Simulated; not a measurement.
# Co2Mn2O6, r2SCAN: a self-consistent calculation at fixed positions

Program: an electronic-structure code (development build), plane waves with its own PAW datasets. The cell is a known structure type with other elements put in, at an estimated volume. It was generated, and needn't be a real material.

## Input

Lengths are in Å, energies in eV and positions fractional. Keys for the starting density, mixing and convergence are left out.

```yaml
crystal:
  lattice:
    - [2.33193327, -1.62496531, -4.16118499]
    - [0.0, 2.84224832, -4.16118499]
    - [3.11289172, 1.62496531, 4.16118499]
  atoms:
    - { symbol: Co, position: [0.353, 0.353, 0.059] }
    - { symbol: Co, position: [0.647, 0.647, 0.941] }
    - { symbol: Mn, position: [0.142, 0.142, 0.426] }
    - { symbol: Mn, position: [0.858, 0.858, 0.574] }
    - { symbol: O, position: [0.555, 0.945, 0.75] }
    - { symbol: O, position: [0.25, 0.555, 0.75] }
    - { symbol: O, position: [0.945, 0.25, 0.75] }
    - { symbol: O, position: [0.445, 0.055, 0.25] }
    - { symbol: O, position: [0.75, 0.445, 0.25] }
    - { symbol: O, position: [0.055, 0.75, 0.25] }
kpoints:
  mp_grid: { grid: [4, 4, 4], shift: [0.0, 0.0, 0.0] }
magnetization:
  spin_polarized: false
scf:
  occupations: { method: fermi_dirac, width: 0.0812 }
  lower_state_search: "off"
hamiltonian:
  pseudopotentials: { kind: paw }
  xc: r2scan
basis:
  ecutwfc: 500
```

## Result

- Free energy: -21478.5289 eV per cell, -2147.8529 eV per atom (its zero depends on the PAW datasets)
- Energy extrapolated to zero smearing: -21478.3979 eV per cell
- Valence electrons: 100
- k-points at the start of the run: 14
- Spin: not polarised

Electrons near each atom are the smooth valence density's integral over a sphere (radii in Å: Co 1.39, Mn 1.40, O 0.95). The spheres may overlap, only waves up to 11 Å⁻¹ are summed, and the values aren't ionic charges.

| Atom | Electrons |
|---|---|
| Co 1 | 16.93 |
| Co 2 | 16.93 |
| Mn 3 | 14.92 |
| Mn 4 | 14.92 |
| O 5 | 5.66 |
| O 6 | 5.66 |
| O 7 | 5.66 |
| O 8 | 5.66 |
| O 9 | 5.66 |
| O 10 | 5.66 |

Long-wave Fourier components of the smooth valence density, as its integral over the cell times exp(-iG·r), in electrons:

| h k l | d, Å | Re | Im |
|---|---|---|---|
| 0 0 1 | 4.602 | 4.96 | 0.00 |
| 0 1 0 | 4.161 | -2.03 | 0.00 |
| 1 1 -1 | 4.161 | -2.03 | 0.00 |
| 1 0 0 | 4.161 | -2.03 | 0.00 |
| 0 1 -1 | 3.689 | -15.4 | 0.00 |
| 1 0 -1 | 3.689 | -15.4 | 0.00 |
| 1 1 0 | 3.689 | -15.4 | 0.00 |
| 0 1 1 | 2.707 | -34.9 | 0.00 |
| 1 1 -2 | 2.707 | -34.9 | 0.00 |
| 1 0 1 | 2.707 | -34.9 | 0.00 |
| 1 -1 0 | 2.520 | 29.6 | 0.00 |
| 1 2 -1 | 2.520 | 29.6 | 0.00 |
| 2 1 -1 | 2.520 | 29.6 | 0.00 |
| 0 1 -2 | 2.333 | -2.28 | 0.00 |

This state isn't known to be the ground state.
